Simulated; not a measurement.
# Co2Al4O8, a composed functional: a self-consistent calculation at fixed positions

Program: an electronic-structure code (development build), plane waves with its own PAW datasets. The cell is a known structure type with other elements put in, at an estimated volume. It was generated, and needn't be a real material.

## Input

Lengths are in Å, energies in eV and positions fractional. Keys for the starting density, mixing and convergence are left out.

```yaml
crystal:
  lattice:
    - [0.0, 3.98865271, 3.98865271]
    - [3.98865271, 0.0, 3.98865271]
    - [3.98865271, 3.98865271, 0.0]
  atoms:
    - { symbol: Co, position: [0.125, 0.125, 0.125] }
    - { symbol: Co, position: [0.875, 0.875, 0.875] }
    - { symbol: Al, position: [0.5, 0.5, 0.5] }
    - { symbol: Al, position: [0.0, 0.5, 0.5] }
    - { symbol: Al, position: [0.5, 0.5, 0.0] }
    - { symbol: Al, position: [0.5, 0.0, 0.5] }
    - { symbol: O, position: [0.2654, 0.2654, 0.2654] }
    - { symbol: O, position: [0.2962, 0.7346, 0.7346] }
    - { symbol: O, position: [0.2654, 0.2654, 0.7038] }
    - { symbol: O, position: [0.7346, 0.2962, 0.7346] }
    - { symbol: O, position: [0.7038, 0.2654, 0.2654] }
    - { symbol: O, position: [0.7346, 0.7346, 0.7346] }
    - { symbol: O, position: [0.2654, 0.7038, 0.2654] }
    - { symbol: O, position: [0.7346, 0.7346, 0.2962] }
kpoints:
  mp_grid: { grid: [4, 4, 4], shift: [0.0, 0.0, 0.0] }
magnetization:
  spin_polarized: false
scf:
  occupations: { method: fermi_dirac, width: 0.1384 }
  lower_state_search: "off"
hamiltonian:
  pseudopotentials: { kind: paw }
  xc:
    exchange: { pbe: { weight: 1.0, kappa: 1.113, mu: 0.237 } }
    correlation: pbe
basis:
  ecutwfc: 420
```

## Result

- Free energy: -17007.4550 eV per cell, -1214.8182 eV per atom (its zero depends on the PAW datasets)
- Energy extrapolated to zero smearing: -17007.0585 eV per cell
- Valence electrons: 94
- k-points at the start of the run: 8
- Spin: not polarised

Electrons near each atom are the smooth valence density's integral over a sphere (radii in Å: Co 1.39, Al 1.40, O 0.95). The spheres may overlap, only waves up to 11 Å⁻¹ are summed, and the values aren't ionic charges.

| Atom | Electrons |
|---|---|
| Co 1 | 16.98 |
| Co 2 | 16.98 |
| Al 3 | 4.23 |
| Al 4 | 4.23 |
| Al 5 | 4.23 |
| Al 6 | 4.23 |
| O 7 | 5.91 |
| O 8 | 5.91 |
| O 9 | 5.91 |
| O 10 | 5.91 |
| O 11 | 5.91 |
| O 12 | 5.91 |
| O 13 | 5.91 |
| O 14 | 5.91 |

Long-wave Fourier components of the smooth valence density, as its integral over the cell times exp(-iG·r), in electrons:

| h k l | d, Å | Re | Im |
|---|---|---|---|
| 1 1 1 | 4.606 | -11.7 | 0.00 |
| 0 0 1 | 4.606 | 11.7 | 0.00 |
| 0 1 0 | 4.606 | 11.7 | 0.00 |
| 1 0 0 | 4.606 | 11.7 | 0.00 |
| 0 1 -1 | 2.820 | 25.6 | 0.00 |
| 1 0 -1 | 2.820 | 25.6 | 0.00 |
| 1 1 2 | 2.820 | -25.6 | 0.00 |
| 1 2 1 | 2.820 | -25.6 | 0.00 |
| 1 -1 0 | 2.820 | 25.6 | 0.00 |
| 2 1 1 | 2.820 | -25.6 | 0.00 |
| 1 2 2 | 2.405 | -14.3 | 0.00 |
| 2 1 2 | 2.405 | -14.3 | 0.00 |
| 0 2 1 | 2.405 | -14.3 | 0.00 |
| 1 -1 1 | 2.405 | 14.3 | 0.00 |

This state isn't known to be the ground state.
